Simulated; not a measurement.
# Eu2Sc2Cu2Te6, a composed functional: a self-consistent calculation at fixed positions

Program: an electronic-structure code (development build), plane waves with its own PAW datasets. The cell is a known structure type with other elements put in, at an estimated volume. It was generated, and needn't be a real material.

## Input

Lengths are in Å, energies in eV and positions fractional. Keys for the starting density, mixing and convergence are left out.

```yaml
crystal:
  lattice:
    - [4.246666, 0.0, 0.0]
    - [2.123333, -7.065545, 0.0]
    - [0.0, 0.0, -10.995618]
  atoms:
    - { symbol: Eu, position: [0.75518, 0.48964, 0.75] }
    - { symbol: Eu, position: [0.24482, 0.51036, 0.25] }
    - { symbol: Sc, position: [0.0, 0.0, 0.0] }
    - { symbol: Sc, position: [0.0, 0.0, 0.5] }
    - { symbol: Cu, position: [0.47008, 0.05984, 0.75] }
    - { symbol: Cu, position: [0.52992, 0.94016, 0.25] }
    - { symbol: Te, position: [0.08013, 0.83974, 0.75] }
    - { symbol: Te, position: [0.91987, 0.16026, 0.25] }
    - { symbol: Te, position: [0.35886, 0.28228, 0.93912] }
    - { symbol: Te, position: [0.64114, 0.71772, 0.43912] }
    - { symbol: Te, position: [0.64114, 0.71772, 0.06088] }
    - { symbol: Te, position: [0.35886, 0.28228, 0.56088] }
kpoints:
  mp_grid: { grid: [5, 3, 2], shift: [0.5, 0.0, 0.5] }
magnetization:
  spin_polarized: false
scf:
  occupations: { method: fermi_dirac, width: 0.0363 }
  lower_state_search: "off"
hamiltonian:
  pseudopotentials: { kind: paw }
  xc:
    exchange: { pbe: { weight: 1.0, kappa: 0.798, mu: 0.2474 } }
    correlation: { pbe: { weight: 1.0, beta: 0.0484 } }
basis:
  ecutwfc: 420
```

## Result

- Free energy: -77269.1305 eV per cell, -6439.0942 eV per atom (its zero depends on the PAW datasets)
- Energy extrapolated to zero smearing: -77269.0264 eV per cell
- Valence electrons: 190
- k-points at the start of the run: 8
- Spin: not polarised

Electrons near each atom are the smooth valence density's integral over a sphere (radii in Å: Eu 1.40, Sc 1.40, Cu 1.40, Te 1.40). The spheres may overlap, only waves up to 11 Å⁻¹ are summed, and the values aren't ionic charges.

| Atom | Electrons |
|---|---|
| Eu 1 | 14.73 |
| Eu 2 | 14.73 |
| Sc 3 | 9.40 |
| Sc 4 | 9.40 |
| Cu 5 | 18.55 |
| Cu 6 | 18.55 |
| Te 7 | 14.30 |
| Te 8 | 14.30 |
| Te 9 | 14.24 |
| Te 10 | 14.24 |
| Te 11 | 14.24 |
| Te 12 | 14.24 |

Long-wave Fourier components of the smooth valence density, as its integral over the cell times exp(-iG·r), in electrons:

| h k l | d, Å | Re | Im |
|---|---|---|---|
| 0 1 0 | 7.066 | 26.8 | 0.00 |
| 0 1 1 | 5.944 | 11.7 | 0.00 |
| 0 1 -1 | 5.944 | -11.7 | 0.00 |
| 0 0 2 | 5.498 | -32.6 | 0.00 |
| 0 1 2 | 4.339 | -9.91 | 0.00 |
| 0 1 -2 | 4.339 | -9.91 | 0.00 |
| 1 0 0 | 4.067 | -24.8 | 0.00 |
| 1 1 0 | 4.067 | -24.8 | 0.00 |
| 1 0 1 | 3.814 | 6.99 | 0.00 |
| 1 0 -1 | 3.814 | -6.99 | 0.00 |
| 1 1 1 | 3.814 | -6.99 | 0.00 |
| 1 1 -1 | 3.814 | 6.99 | 0.00 |
| 0 2 0 | 3.533 | 9.99 | 0.00 |
| 0 2 1 | 3.363 | -6.73 | 0.00 |

This state isn't known to be the ground state.
